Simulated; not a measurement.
# Be2Ge6P5, r2SCAN: a self-consistent calculation at fixed positions

Program: an electronic-structure code (development build), plane waves with its own PAW datasets. The cell is a crystal's, with a point defect. It was generated, and needn't be a real material.

## Input

Lengths are in Å, energies in eV and positions fractional. Keys for the starting density, mixing and convergence are left out.

```yaml
crystal:
  lattice:
    - [3.401295, 0.007603, 0.053699]
    - [0.017619, 7.993552, 0.014012]
    - [0.152944, 0.017221, 9.665137]
  atoms:
    - { symbol: Be, position: [0.998204, 0.374075, 0.005183] }
    - { symbol: Be, position: [0.992214, 0.633016, 0.505399] }
    - { symbol: Ge, position: [0.48466, 0.185791, 0.415736] }
    - { symbol: Ge, position: [0.508158, 0.8123, 0.913094] }
    - { symbol: Ge, position: [0.994577, 0.70686, 0.223386] }
    - { symbol: Ge, position: [0.989146, 0.295246, 0.724143] }
    - { symbol: Ge, position: [0.003621, 0.004896, 0.145831] }
    - { symbol: Ge, position: [0.993346, 0.993181, 0.649916] }
    - { symbol: P, position: [0.000177, 0.229638, 0.275605] }
    - { symbol: P, position: [0.508934, 0.064547, 0.004211] }
    - { symbol: P, position: [0.522823, 0.936178, 0.507351] }
    - { symbol: P, position: [0.505391, 0.626999, 0.069217] }
    - { symbol: P, position: [0.488891, 0.378285, 0.580816] }
kpoints:
  mp_grid: { grid: [5, 3, 2], shift: [0.0, 0.0, 0.5] }
magnetization:
  spin_polarized: false
scf:
  occupations: { method: gaussian, width: 0.0823 }
  lower_state_search: "off"
hamiltonian:
  pseudopotentials: { kind: paw }
  xc: r2scan
total_charge: -1
basis:
  ecutwfc: 500
```

## Result

- Free energy: -29785.0174 eV per cell, -2291.1552 eV per atom (its zero depends on the PAW datasets)
- Energy extrapolated to zero smearing: -29785.0120 eV per cell
- Valence electrons: 114
- k-points at the start of the run: 15
- Spin: not polarised

Electrons near each atom are the smooth valence density's integral over a sphere (radii in Å: Be 1.31, Ge 1.40, P 1.39). The spheres may overlap, only waves up to 11 Å⁻¹ are summed, and the values aren't ionic charges.

| Atom | Electrons |
|---|---|
| Be 1 | 1.17 |
| Be 2 | 1.17 |
| Ge 3 | 13.76 |
| Ge 4 | 13.27 |
| Ge 5 | 13.06 |
| Ge 6 | 13.17 |
| Ge 7 | 13.59 |
| Ge 8 | 13.29 |
| P 9 | 5.02 |
| P 10 | 4.93 |
| P 11 | 4.92 |
| P 12 | 4.90 |
| P 13 | 4.84 |

Long-wave Fourier components of the smooth valence density, as its integral over the cell times exp(-iG·r), in electrons:

| h k l | d, Å | Re | Im |
|---|---|---|---|
| 0 0 1 | 9.662 | -0.33 | -3.61 |
| 0 1 0 | 7.994 | 29.3 | -3.79 |
| 0 1 1 | 6.169 | 9.61 | 23.2 |
| 0 1 -1 | 6.149 | -9.71 | 24.3 |
| 0 0 2 | 4.831 | -8.27 | -14.4 |
| 0 1 2 | 4.141 | 5.73 | -6.09 |
| 0 1 -2 | 4.128 | 4.18 | 11.4 |
| 0 2 0 | 3.997 | -11.2 | -0.34 |
| 0 2 1 | 3.698 | -23.1 | 6.30 |
| 0 2 -1 | 3.689 | 23.7 | 1.16 |
| 1 0 0 | 3.400 | 15.3 | 1.21 |
| 1 0 1 | 3.239 | -1.68 | -1.45 |
| 0 0 3 | 3.220 | 0.96 | 1.06 |
| 1 0 -1 | 3.176 | 1.39 | 3.00 |

This state isn't known to be the ground state.
